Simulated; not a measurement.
# NaOBN, PBE: a self-consistent calculation at fixed positions

Program: an electronic-structure code (development build), plane waves with its own PAW datasets. The cell is a known structure type with other elements put in, then strained and with its atoms displaced. It was generated, and needn't be a real material.

## Input

Lengths are in Å, energies in eV and positions fractional. Keys for the starting density, mixing and convergence are left out.

```yaml
crystal:
  lattice:
    - [1.186441, -3.254743, -0.008109]
    - [-0.014917, 1.811913, -3.001362]
    - [4.264558, 3.240042, 0.025689]
  atoms:
    - { symbol: Na, position: [0.498082, 0.482589, 0.496184] }
    - { symbol: O, position: [0.902298, 0.08125, 0.752927] }
    - { symbol: B, position: [0.956686, 0.985374, 0.986119] }
    - { symbol: "N", position: [0.07296, 0.902783, 0.249023] }
kpoints:
  mp_grid: { grid: [6, 6, 4], shift: [0.0, 0.5, 0.5] }
magnetization:
  spin_polarized: false
scf:
  occupations: { method: fermi_dirac }
  lower_state_search: "off"
hamiltonian:
  pseudopotentials: { kind: paw }
  xc: pbe
basis:
  ecutwfc: 420
```

## Result

- Free energy: -2593.9085 eV per cell, -648.4771 eV per atom (its zero depends on the PAW datasets)
- Energy extrapolated to zero smearing: -2593.8567 eV per cell
- Valence electrons: 23
- k-points at the start of the run: 72
- Spin: not polarised

Electrons near each atom are the smooth valence density's integral over a sphere (radii in Å: Na 1.40, O 0.95, B 1.15, N 1.02). The spheres may overlap, only waves up to 11 Å⁻¹ are summed, and the values aren't ionic charges.

| Atom | Electrons |
|---|---|
| Na 1 | 8.45 |
| O 2 | 5.97 |
| B 3 | 5.38 |
| N 4 | 4.90 |

Long-wave Fourier components of the smooth valence density, as its integral over the cell times exp(-iG·r), in electrons:

| h k l | d, Å | Re | Im |
|---|---|---|---|
| 0 0 1 | 5.019 | -5.68 | 0.98 |
| 0 1 0 | 3.008 | 1.39 | -0.85 |
| 1 0 0 | 2.982 | 1.30 | 1.31 |
| 1 -1 -1 | 2.929 | 1.67 | 0.68 |
| 0 1 1 | 2.833 | 11.7 | 2.15 |
| 1 -1 0 | 2.814 | 11.0 | 0.61 |
| 1 0 -1 | 2.790 | 11.5 | -0.47 |
| 0 0 2 | 2.510 | 0.22 | 0.56 |
| 0 1 -1 | 2.385 | 3.50 | -0.63 |
| 1 0 1 | 2.385 | 3.50 | 1.21 |
| 1 -1 -2 | 2.317 | 3.95 | -1.95 |
| 1 -1 1 | 2.155 | -9.99 | 0.99 |
| 0 1 2 | 2.142 | -9.60 | -0.27 |
| 1 0 -2 | 2.114 | -9.52 | -0.78 |

This state isn't known to be the ground state.
